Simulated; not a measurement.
# LuSSe4Ru4, r2SCAN: a self-consistent calculation at fixed positions

Program: an electronic-structure code (development build), plane waves with its own PAW datasets. The cell is a stack of two films. It was generated, and needn't be a real material.

## Input

Lengths are in Å, energies in eV and positions fractional. Keys for the starting density, mixing and convergence are left out.

```yaml
crystal:
  lattice:
    - [5.558884, 0.067455, -0.165175]
    - [0.046077, 3.758437, -0.087269]
    - [-0.267635, -0.207007, 8.553166]
  atoms:
    - { symbol: Lu, position: [0.256849, 0.773928, 0.115168] }
    - { symbol: S, position: [0.768905, 0.783944, 0.103538] }
    - { symbol: Se, position: [0.467985, 0.633354, 0.52408] }
    - { symbol: Se, position: [0.455527, 0.130938, 0.881812] }
    - { symbol: Se, position: [0.938723, 0.645834, 0.274562] }
    - { symbol: Se, position: [0.962239, 0.163785, 0.641352] }
    - { symbol: Ru, position: [0.208746, 0.139083, 0.417722] }
    - { symbol: Ru, position: [0.216866, 0.650161, 0.762289] }
    - { symbol: Ru, position: [0.701963, 0.138403, 0.401518] }
    - { symbol: Ru, position: [0.710207, 0.657497, 0.760614] }
kpoints:
  mp_grid: { grid: [3, 5, 2], shift: [0.0, 0.5, 0.5] }
magnetization:
  spin_polarized: false
scf:
  occupations: { method: fermi_dirac }
  lower_state_search: "off"
hamiltonian:
  pseudopotentials: { kind: paw }
  xc: r2scan
basis:
  ecutwfc: 500
```

## Result

- Free energy: -61121.7580 eV per cell, -6112.1758 eV per atom (its zero depends on the PAW datasets)
- Energy extrapolated to zero smearing: -61121.6550 eV per cell
- Valence electrons: 159
- k-points at the start of the run: 15
- Spin: not polarised

Electrons near each atom are the smooth valence density's integral over a sphere (radii in Å: Lu 1.40, S 1.32, Se 1.40, Ru 1.40). The spheres may overlap, only waves up to 11 Å⁻¹ are summed, and the values aren't ionic charges.

| Atom | Electrons |
|---|---|
| Lu 1 | 23.05 |
| S 2 | 6.18 |
| Se 3 | 15.48 |
| Se 4 | 15.36 |
| Se 5 | 16.23 |
| Se 6 | 15.47 |
| Ru 7 | 15.36 |
| Ru 8 | 15.36 |
| Ru 9 | 15.33 |
| Ru 10 | 15.26 |

Long-wave Fourier components of the smooth valence density, as its integral over the cell times exp(-iG·r), in electrons:

| h k l | d, Å | Re | Im |
|---|---|---|---|
| 0 0 1 | 8.535 | -16.7 | 4.23 |
| 1 0 0 | 5.550 | -2.13 | -15.6 |
| 1 0 -1 | 4.786 | -1.91 | -1.97 |
| 1 0 1 | 4.530 | -11.3 | -26.6 |
| 0 0 2 | 4.267 | -12.0 | 2.31 |
| 0 1 0 | 3.755 | 4.50 | 23.0 |
| 0 1 -1 | 3.497 | -7.91 | 27.8 |
| 1 0 -2 | 3.486 | -12.2 | 5.50 |
| 0 1 1 | 3.380 | 9.78 | 15.1 |
| 1 0 2 | 3.289 | -34.8 | -25.7 |
| 1 1 0 | 3.142 | 11.9 | -5.27 |
| 1 -1 0 | 3.078 | -13.6 | -1.78 |
| 1 1 -1 | 3.021 | -15.3 | 12.9 |
| 1 -1 1 | 2.900 | -36.3 | -7.90 |

This state isn't known to be the ground state.
